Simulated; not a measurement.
# Cm2Cl6, a composed functional: a self-consistent calculation at fixed positions

Program: an electronic-structure code (development build), plane waves with its own PAW datasets. The cell is strained, with displaced atoms. It was generated, and needn't be a real material.

## Input

Lengths are in Å, energies in eV and positions fractional. Keys for the starting density, mixing and convergence are left out.

```yaml
crystal:
  lattice:
    - [3.682463, 6.434122, 0.010444]
    - [-3.659598, 6.420921, -0.00282]
    - [0.007527, 0.002498, 4.21637]
  atoms:
    - { symbol: Cm, position: [0.331373, 0.342445, 0.263147] }
    - { symbol: Cm, position: [0.672691, 0.661288, 0.740802] }
    - { symbol: Cl, position: [0.394645, 0.925897, 0.253488] }
    - { symbol: Cl, position: [0.093884, 0.301036, 0.75213] }
    - { symbol: Cl, position: [0.70825, 0.384986, 0.248046] }
    - { symbol: Cl, position: [0.609898, 0.09122, 0.739289] }
    - { symbol: Cl, position: [0.932315, 0.700009, 0.235713] }
    - { symbol: Cl, position: [0.293849, 0.612513, 0.76454] }
kpoints:
  mp_grid: { grid: [3, 3, 4], shift: [0.5, 0.5, 0.0] }
magnetization:
  spin_polarized: false
scf:
  occupations: { method: gaussian, width: 0.0152 }
  lower_state_search: "off"
hamiltonian:
  pseudopotentials: { kind: paw }
  xc: { exchange: { slater: 0.25, pbe: 0.75 }, correlation: pbe }
basis:
  ecutwfc: 420
```

## Result

- Free energy: -38527.2483 eV per cell, -4815.9060 eV per atom (its zero depends on the PAW datasets)
- Energy extrapolated to zero smearing: -38527.2425 eV per cell
- Valence electrons: 78
- k-points at the start of the run: 19
- Spin: not polarised

Electrons near each atom are the smooth valence density's integral over a sphere (radii in Å: Cm 1.40, Cl 1.28). The spheres may overlap, only waves up to 11 Å⁻¹ are summed, and the values aren't ionic charges.

| Atom | Electrons |
|---|---|
| Cm 1 | 15.32 |
| Cm 2 | 15.28 |
| Cl 3 | 6.20 |
| Cl 4 | 6.20 |
| Cl 5 | 6.20 |
| Cl 6 | 6.20 |
| Cl 7 | 6.19 |
| Cl 8 | 6.20 |

Long-wave Fourier components of the smooth valence density, as its integral over the cell times exp(-iG·r), in electrons:

| h k l | d, Å | Re | Im |
|---|---|---|---|
| 1 1 0 | 6.428 | -17.8 | 1.45 |
| 1 0 0 | 6.385 | -16.5 | -0.54 |
| 0 1 0 | 6.366 | -18.6 | -0.44 |
| 0 0 1 | 4.216 | -1.19 | 0.01 |
| 2 1 0 | 3.707 | 14.7 | 0.79 |
| 1 2 0 | 3.695 | 11.7 | -0.74 |
| 1 -1 0 | 3.671 | 12.0 | -0.45 |
| 1 1 1 | 3.527 | 13.4 | -0.47 |
| 1 0 1 | 3.525 | -11.0 | -0.15 |
| 1 1 -1 | 3.524 | -11.5 | 0.44 |
| 0 1 -1 | 3.519 | 11.8 | 0.95 |
| 1 0 -1 | 3.513 | 13.6 | -0.03 |
| 0 1 1 | 3.511 | -11.7 | 0.78 |
| 2 2 0 | 3.214 | -12.8 | 1.17 |

This state isn't known to be the ground state.
